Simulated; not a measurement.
# PrN, PBE: a self-consistent calculation at fixed positions

Program: an electronic-structure code (development build), plane waves with its own PAW datasets. The cell is a known structure type with other elements put in, at an estimated volume. It was generated, and needn't be a real material.

## Input

Lengths are in Å, energies in eV and positions fractional. Keys for the starting density, mixing and convergence are left out.

```yaml
crystal:
  lattice:
    - [0.0, 2.612354, 2.612354]
    - [2.612354, 0.0, 2.612354]
    - [2.612354, 2.612354, 0.0]
  atoms:
    - { symbol: Pr, position: [0.0, 0.0, 0.0] }
    - { symbol: "N", position: [0.5, 0.5, 0.5] }
kpoints:
  mp_grid: { grid: [6, 6, 6], shift: [0.0, 0.0, 0.0] }
magnetization:
  spin_polarized: false
scf:
  occupations: { method: fermi_dirac, width: 0.0406 }
  lower_state_search: "off"
hamiltonian:
  pseudopotentials: { kind: paw }
  xc: pbe
basis:
  ecutwfc: 420
```

## Result

- Free energy: -7320.7424 eV per cell, -3660.3712 eV per atom (its zero depends on the PAW datasets)
- Energy extrapolated to zero smearing: -7320.7096 eV per cell
- Valence electrons: 18
- k-points at the start of the run: 16
- Spin: not polarised

Electrons near each atom are the smooth valence density's integral over a sphere (radii in Å: Pr 1.40, N 1.02). The spheres may overlap, only waves up to 11 Å⁻¹ are summed, and the values aren't ionic charges.

| Atom | Electrons |
|---|---|
| Pr 1 | 10.40 |
| N 2 | 4.68 |

Long-wave Fourier components of the smooth valence density, as its integral over the cell times exp(-iG·r), in electrons:

| h k l | d, Å | Re | Im |
|---|---|---|---|
| 0 0 1 | 3.017 | 2.13 | 0.00 |
| 0 1 0 | 3.017 | 2.13 | 0.00 |
| 1 0 0 | 3.017 | 2.13 | 0.00 |
| 1 1 1 | 3.017 | 2.13 | 0.00 |
| 0 1 1 | 2.612 | 7.48 | 0.00 |
| 1 0 1 | 2.612 | 7.48 | 0.00 |
| 1 1 0 | 2.612 | 7.48 | 0.00 |
| 0 1 -1 | 1.847 | 3.48 | 0.00 |
| 1 0 -1 | 1.847 | 3.48 | 0.00 |
| 1 1 2 | 1.847 | 3.48 | 0.00 |
| 1 2 1 | 1.847 | 3.48 | 0.00 |
| 1 -1 0 | 1.847 | 3.48 | 0.00 |
| 2 1 1 | 1.847 | 3.48 | 0.00 |
| 0 1 2 | 1.575 | -0.33 | 0.00 |

This state isn't known to be the ground state.
